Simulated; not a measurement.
# Li4Ca2, a composed functional: a self-consistent calculation at fixed positions

Program: an electronic-structure code (development build), plane waves with its own PAW datasets. The cell is strained, with displaced atoms. It was generated, and needn't be a real material.

## Input

Lengths are in Å, energies in eV and positions fractional. Keys for the starting density, mixing and convergence are left out.

```yaml
crystal:
  lattice:
    - [-0.033458, 4.423808, 4.404535]
    - [4.337491, -0.008958, 4.380036]
    - [4.350341, 4.41216, -0.021809]
  atoms:
    - { symbol: Li, position: [0.619279, 0.615325, 0.640257] }
    - { symbol: Li, position: [0.160906, 0.616092, 0.611951] }
    - { symbol: Li, position: [0.601408, 0.652329, 0.143348] }
    - { symbol: Li, position: [0.615546, 0.128794, 0.658697] }
    - { symbol: Ca, position: [0.070417, 0.93437, 0.983901] }
    - { symbol: Ca, position: [0.245363, 0.223502, 0.274679] }
kpoints:
  mp_grid: { grid: [2, 2, 2], shift: [0, 0, 0] }
magnetization:
  spin_polarized: false
scf:
  occupations: { method: fermi_dirac, width: 0.0451 }
hamiltonian:
  pseudopotentials: { kind: paw }
  xc: { preset: r2scan0, exx: 0.307 }
basis:
  ecutwfc: 500
```

## Result

The hybrid ran on the mesh above. Its free energy and density were then corrected to a 4×4×4 mesh, by adding the change that an r2SCAN run showed between the two meshes.

- Free energy: -4462.8757 eV per cell, -743.8126 eV per atom (its zero depends on the PAW datasets)
- Valence electrons: 32
- k-points at the start of the run: 8
- Spin: not polarised

Electrons near each atom are the smooth valence density's integral over a sphere (radii in Å: Li 1.40, Ca 1.40). The spheres may overlap, only waves up to 11 Å⁻¹ are summed, and the values aren't ionic charges.

| Atom | Electrons |
|---|---|
| Li 1 | 2.50 |
| Li 2 | 2.50 |
| Li 3 | 2.49 |
| Li 4 | 2.49 |
| Ca 5 | 8.27 |
| Ca 6 | 8.26 |

Long-wave Fourier components of the smooth valence density, as its integral over the cell times exp(-iG·r), in electrons:

| h k l | d, Å | Re | Im |
|---|---|---|---|
| 1 0 0 | 5.102 | 2.87 | -8.35 |
| 0 0 1 | 5.084 | 3.23 | -3.19 |
| 0 1 0 | 5.064 | 5.01 | -1.00 |
| 1 1 1 | 5.050 | 3.24 | 5.52 |
| 1 0 1 | 4.422 | -0.58 | -1.47 |
| 1 1 0 | 4.403 | 0.60 | -1.67 |
| 0 1 1 | 4.360 | 0.47 | 3.20 |
| 2 1 1 | 3.121 | 11.1 | -1.33 |
| 0 1 -1 | 3.119 | 10.8 | 3.42 |
| 1 0 -1 | 3.115 | 10.4 | -1.05 |
| 1 -1 0 | 3.112 | 9.29 | -4.13 |
| 1 1 2 | 3.098 | 11.2 | 0.16 |
| 1 2 1 | 3.082 | 10.3 | 3.35 |
| 2 0 1 | 2.669 | 7.12 | 2.97 |

This state isn't known to be the ground state.
